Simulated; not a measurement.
# Ir6Mo2, LDA with spin-orbit coupling: a self-consistent calculation at fixed positions

Program: an electronic-structure code (development build), plane waves with its own PAW datasets. The cell is strained, with displaced atoms. It was generated, and needn't be a real material.

## Input

Lengths are in Å, energies in eV and positions fractional. Keys for the starting density, mixing and convergence are left out.

```yaml
crystal:
  lattice:
    - [2.68646, 4.723304, 0.04185]
    - [-2.716786, 4.740813, 0.057394]
    - [-0.012423, 0.045791, 4.381391]
  atoms:
    - { symbol: Ir, position: [0.791207, 0.892601, 0.283734], spin: 1, spin_axis: [-0.00284, 0.01045, 0.99994] }
    - { symbol: Ir, position: [0.102028, 0.631383, 0.739477], spin: 1, spin_axis: [-0.00284, 0.01045, 0.99994] }
    - { symbol: Ir, position: [0.370296, 0.823233, 0.260789], spin: 1, spin_axis: [-0.00284, 0.01045, 0.99994] }
    - { symbol: Ir, position: [0.091038, 0.211859, 0.734444], spin: 1, spin_axis: [-0.00284, 0.01045, 0.99994] }
    - { symbol: Ir, position: [0.818203, 0.317434, 0.203655], spin: 1, spin_axis: [-0.00284, 0.01045, 0.99994] }
    - { symbol: Ir, position: [0.727575, 0.163031, 0.781486], spin: 1, spin_axis: [-0.00284, 0.01045, 0.99994] }
    - { symbol: Mo, position: [0.291169, 0.30278, 0.257174], spin: 2, spin_axis: [-0.00284, 0.01045, 0.99994] }
    - { symbol: Mo, position: [0.579079, 0.709988, 0.755378], spin: 2, spin_axis: [-0.00284, 0.01045, 0.99994] }
kpoints:
  mp_grid: { grid: [4, 4, 4], shift: [0.5, 0.0, 0.5] }
magnetization:
  noncollinear: true
  spin_orbit: true
scf:
  occupations: { method: fermi_dirac, width: 0.0521 }
hamiltonian:
  pseudopotentials: { kind: paw_fr }
  xc: lda
basis:
  ecutwfc: 420
```

## Result

- Free energy: -79846.2724 eV per cell, -9980.7840 eV per atom (its zero depends on the PAW datasets)
- Energy extrapolated to zero smearing: -79846.2429 eV per cell
- Valence electrons: 130
- k-points at the start of the run: 64
- Spin: spinor wavefunctions, with every site's spin moment under 0.01 μB

Electrons near each atom are the smooth valence density's integral over a sphere (radii in Å: Ir 1.40, Mo 1.40). The spheres may overlap, only waves up to 11 Å⁻¹ are summed, and the values aren't ionic charges.

| Atom | Electrons |
|---|---|
| Ir 1 | 16.58 |
| Ir 2 | 16.44 |
| Ir 3 | 16.56 |
| Ir 4 | 17.15 |
| Ir 5 | 16.91 |
| Ir 6 | 17.11 |
| Mo 7 | 13.18 |
| Mo 8 | 13.20 |

Long-wave Fourier components of the smooth valence density, as its integral over the cell times exp(-iG·r), in electrons:

| h k l | d, Å | Re | Im |
|---|---|---|---|
| 1 1 0 | 4.731 | 1.12 | -5.71 |
| 0 1 0 | 4.705 | 5.83 | -6.20 |
| 1 0 0 | 4.679 | 7.79 | 8.14 |
| 0 0 1 | 4.381 | 0.42 | 0.51 |
| 1 1 1 | 3.248 | 2.36 | -0.35 |
| 0 1 1 | 3.231 | 0.25 | -12.9 |
| 1 0 1 | 3.207 | 0.73 | 15.8 |
| 1 0 -1 | 3.189 | -2.06 | -6.41 |
| 0 1 -1 | 3.182 | -4.13 | 1.81 |
| 1 1 -1 | 3.181 | 7.51 | -4.72 |
| 1 2 0 | 2.732 | -1.61 | -4.10 |
| 2 1 0 | 2.716 | -7.74 | 22.6 |
| 1 -1 0 | 2.701 | -9.24 | 21.5 |
| 2 2 0 | 2.366 | -26.2 | -9.92 |

This state isn't known to be the ground state.
